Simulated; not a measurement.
# Cd2La4Ni4, PBE: a self-consistent calculation at fixed positions

Program: an electronic-structure code (development build), plane waves with its own PAW datasets. The cell is disordered. It was generated, and needn't be a real material.

## Input

Lengths are in Å, energies in eV and positions fractional. Keys for the starting density, mixing and convergence are left out.

```yaml
crystal:
  lattice:
    - [6.988601, -1.342699, 0.588417]
    - [-0.96193, 5.704979, 1.210462]
    - [-0.219112, 0.906488, 6.102274]
  atoms:
    - { symbol: Cd, position: [0.021213, 0.080056, 0.892971] }
    - { symbol: Cd, position: [0.56314, 0.654789, 0.771978] }
    - { symbol: La, position: [0.87623, 0.984151, 0.378648] }
    - { symbol: La, position: [0.399802, 0.248322, 0.588552] }
    - { symbol: La, position: [0.781701, 0.527109, 0.163024] }
    - { symbol: La, position: [0.241346, 0.545091, 0.127984] }
    - { symbol: Ni, position: [0.530689, 0.043212, 0.00511] }
    - { symbol: Ni, position: [0.797658, 0.31136, 0.698347] }
    - { symbol: Ni, position: [0.443624, 0.894483, 0.402844] }
    - { symbol: Ni, position: [0.151327, 0.624848, 0.670418] }
kpoints:
  mp_grid: { grid: [3, 4, 3], shift: [0.5, 0.0, 0.5] }
magnetization:
  spin_polarized: false
scf:
  occupations: { method: fermi_dirac }
  lower_state_search: "off"
hamiltonian:
  pseudopotentials: { kind: paw }
  xc: pbe
basis:
  ecutwfc: 420
```

## Result

- Free energy: -64865.8786 eV per cell, -6486.5879 eV per atom (its zero depends on the PAW datasets)
- Energy extrapolated to zero smearing: -64865.6961 eV per cell
- Valence electrons: 156
- k-points at the start of the run: 19
- Spin: not polarised

Electrons near each atom are the smooth valence density's integral over a sphere (radii in Å: Cd 1.40, La 1.40, Ni 1.38). The spheres may overlap, only waves up to 11 Å⁻¹ are summed, and the values aren't ionic charges.

| Atom | Electrons |
|---|---|
| Cd 1 | 18.96 |
| Cd 2 | 19.01 |
| La 3 | 8.34 |
| La 4 | 8.39 |
| La 5 | 8.39 |
| La 6 | 8.40 |
| Ni 7 | 17.56 |
| Ni 8 | 17.50 |
| Ni 9 | 17.65 |
| Ni 10 | 17.43 |

Long-wave Fourier components of the smooth valence density, as its integral over the cell times exp(-iG·r), in electrons:

| h k l | d, Å | Re | Im |
|---|---|---|---|
| 1 0 0 | 6.680 | -15.1 | 5.23 |
| 0 0 1 | 5.718 | 3.20 | 34.9 |
| 0 1 0 | 5.181 | 9.18 | 4.63 |
| 1 -1 0 | 5.046 | -26.0 | 18.6 |
| 0 1 1 | 4.855 | 16.8 | -27.5 |
| 1 0 1 | 4.705 | -1.04 | 15.5 |
| 1 -1 -1 | 4.374 | 20.6 | -1.67 |
| 1 0 -1 | 4.055 | 8.32 | -2.76 |
| 1 1 1 | 3.594 | 7.53 | 23.5 |
| 1 1 0 | 3.534 | 7.38 | -15.9 |
| 2 -1 0 | 3.408 | 24.3 | 5.87 |
| 1 -1 1 | 3.381 | 8.18 | 4.42 |
| 2 0 0 | 3.340 | 24.1 | -5.08 |
| 0 1 -1 | 3.275 | 5.46 | 6.63 |

This state isn't known to be the ground state.
